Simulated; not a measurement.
# Cu5Sr, r2SCAN0: a self-consistent calculation at fixed positions

Program: an electronic-structure code (development build), plane waves with its own PAW datasets. The cell is a known structure type with other elements put in, at an estimated volume. It was generated, and needn't be a real material.

## Input

Lengths are in Å, energies in eV and positions fractional. Keys for the starting density, mixing and convergence are left out.

```yaml
crystal:
  lattice:
    - [2.629033, 4.553615, 0.0]
    - [-2.629033, 4.553615, 0.0]
    - [0.0, 0.0, 4.279649]
  atoms:
    - { symbol: Cu, position: [0.3333, 0.3334, 0.0] }
    - { symbol: Cu, position: [0.6666, 0.6667, 0.0] }
    - { symbol: Cu, position: [0.5, 0.5, 0.5] }
    - { symbol: Cu, position: [0.5, 0.0, 0.5] }
    - { symbol: Cu, position: [0.0, 0.5, 0.5] }
    - { symbol: Sr, position: [0.0, 0.0, 0.0] }
kpoints:
  mp_grid: { grid: [2, 2, 3], shift: [0, 0, 0] }
magnetization:
  spin_polarized: false
scf:
  occupations: { method: fermi_dirac, width: 0.0434 }
hamiltonian:
  pseudopotentials: { kind: paw }
  xc: r2scan0
basis:
  ecutwfc: 500
```

## Result

The hybrid ran on the mesh above. Its free energy and density were then corrected to a 4×4×4 mesh, by adding the change that an r2SCAN run showed between the two meshes.

- Free energy: -36699.8032 eV per cell, -6116.6339 eV per atom (its zero depends on the PAW datasets)
- Valence electrons: 105
- k-points at the start of the run: 6
- Spin: not polarised

Electrons near each atom are the smooth valence density's integral over a sphere (radii in Å: Cu 1.40, Sr 1.40). The spheres may overlap, only waves up to 11 Å⁻¹ are summed, and the values aren't ionic charges.

| Atom | Electrons |
|---|---|
| Cu 1 | 18.52 |
| Cu 2 | 18.52 |
| Cu 3 | 18.53 |
| Cu 4 | 18.52 |
| Cu 5 | 18.52 |
| Sr 6 | 7.96 |

Long-wave Fourier components of the smooth valence density, as its integral over the cell times exp(-iG·r), in electrons:

| h k l | d, Å | Re | Im |
|---|---|---|---|
| 0 1 0 | 4.554 | -27.0 | 0.01 |
| 1 0 0 | 4.554 | -27.0 | -0.01 |
| 1 1 0 | 4.554 | -27.0 | 0.00 |
| 0 0 1 | 4.280 | -10.1 | 0.00 |
| 0 1 1 | 3.119 | 4.84 | 0.00 |
| 0 1 -1 | 3.119 | 4.84 | 0.00 |
| 1 0 1 | 3.119 | 4.84 | 0.00 |
| 1 0 -1 | 3.119 | 4.84 | 0.00 |
| 1 1 1 | 3.119 | 4.84 | 0.00 |
| 1 1 -1 | 3.119 | 4.84 | 0.00 |
| 1 -1 0 | 2.629 | 17.7 | 0.02 |
| 1 2 0 | 2.629 | 17.6 | -0.01 |
| 2 1 0 | 2.629 | 17.6 | 0.01 |
| 0 2 0 | 2.277 | 28.2 | 0.01 |

This state isn't known to be the ground state.
